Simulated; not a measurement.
# P6Ge2, r2SCAN: a self-consistent calculation at fixed positions

Program: an electronic-structure code (development build), plane waves with its own PAW datasets. The cell is a known structure type with other elements put in, then strained and with its atoms displaced. It was generated, and needn't be a real material. It carries a charge of -1 e.

## Input

Lengths are in Å, energies in eV and positions fractional. Keys for the starting density, mixing and convergence are left out.

```yaml
crystal:
  lattice:
    - [3.2385, 1.927815, 3.096877]
    - [-3.690631, 2.158042, 3.432946]
    - [-0.026683, -4.09294, 3.269217]
  atoms:
    - { symbol: P, position: [0.806326, 0.271565, 0.753669] }
    - { symbol: P, position: [0.812856, 0.804136, 0.28611] }
    - { symbol: P, position: [0.332652, 0.764905, 0.759466] }
    - { symbol: P, position: [0.198414, 0.75084, 0.180823] }
    - { symbol: P, position: [0.739963, 0.187213, 0.225067] }
    - { symbol: P, position: [0.241839, 0.208135, 0.758389] }
    - { symbol: Ge, position: [0.286491, 0.290644, 0.234325] }
    - { symbol: Ge, position: [0.728948, 0.712668, 0.69931] }
kpoints:
  mp_grid: { grid: [4, 4, 4], shift: [0.5, 0.0, 0.0] }
magnetization:
  spin_polarized: false
scf:
  occupations: { method: fermi_dirac }
  lower_state_search: "off"
hamiltonian:
  pseudopotentials: { kind: paw }
  xc: r2scan
total_charge: -1
basis:
  ecutwfc: 500
```

## Result

- Free energy: -13146.6260 eV per cell, -1643.3282 eV per atom (its zero depends on the PAW datasets)
- Energy extrapolated to zero smearing: -13146.5792 eV per cell
- Valence electrons: 59
- k-points at the start of the run: 32
- Spin: not polarised

Electrons near each atom are the smooth valence density's integral over a sphere (radii in Å: P 1.39, Ge 1.40). The spheres may overlap, only waves up to 11 Å⁻¹ are summed, and the values aren't ionic charges.

| Atom | Electrons |
|---|---|
| P 1 | 4.76 |
| P 2 | 5.41 |
| P 3 | 5.16 |
| P 4 | 5.11 |
| P 5 | 4.91 |
| P 6 | 4.76 |
| Ge 7 | 13.13 |
| Ge 8 | 13.76 |

Long-wave Fourier components of the smooth valence density, as the integral over the cell of the density times exp(-iG·r), in electrons:

| h k l | d, Å | Re | Im |
|---|---|---|---|
| 0 1 0 | 5.435 | -2.48 | 0.32 |
| 0 0 1 | 5.204 | -0.91 | -0.08 |
| 1 0 0 | 4.837 | -2.43 | 0.33 |
| 0 1 1 | 3.915 | -15.1 | -5.27 |
| 1 1 0 | 3.806 | -14.9 | 1.35 |
| 1 0 1 | 3.684 | -15.3 | -6.33 |
| 0 1 -1 | 3.620 | 16.0 | -3.20 |
| 1 -1 0 | 3.447 | 16.6 | 0.07 |
| 1 0 -1 | 3.416 | 15.7 | -4.81 |
| 1 1 1 | 3.255 | 17.1 | 0.90 |
| 1 1 -1 | 2.917 | -9.03 | 1.99 |
| 1 -1 1 | 2.879 | -2.89 | -0.32 |
| 1 -1 -1 | 2.868 | -3.68 | 0.82 |
| 0 2 0 | 2.718 | -23.8 | 0.16 |

This state isn't known to be the ground state.
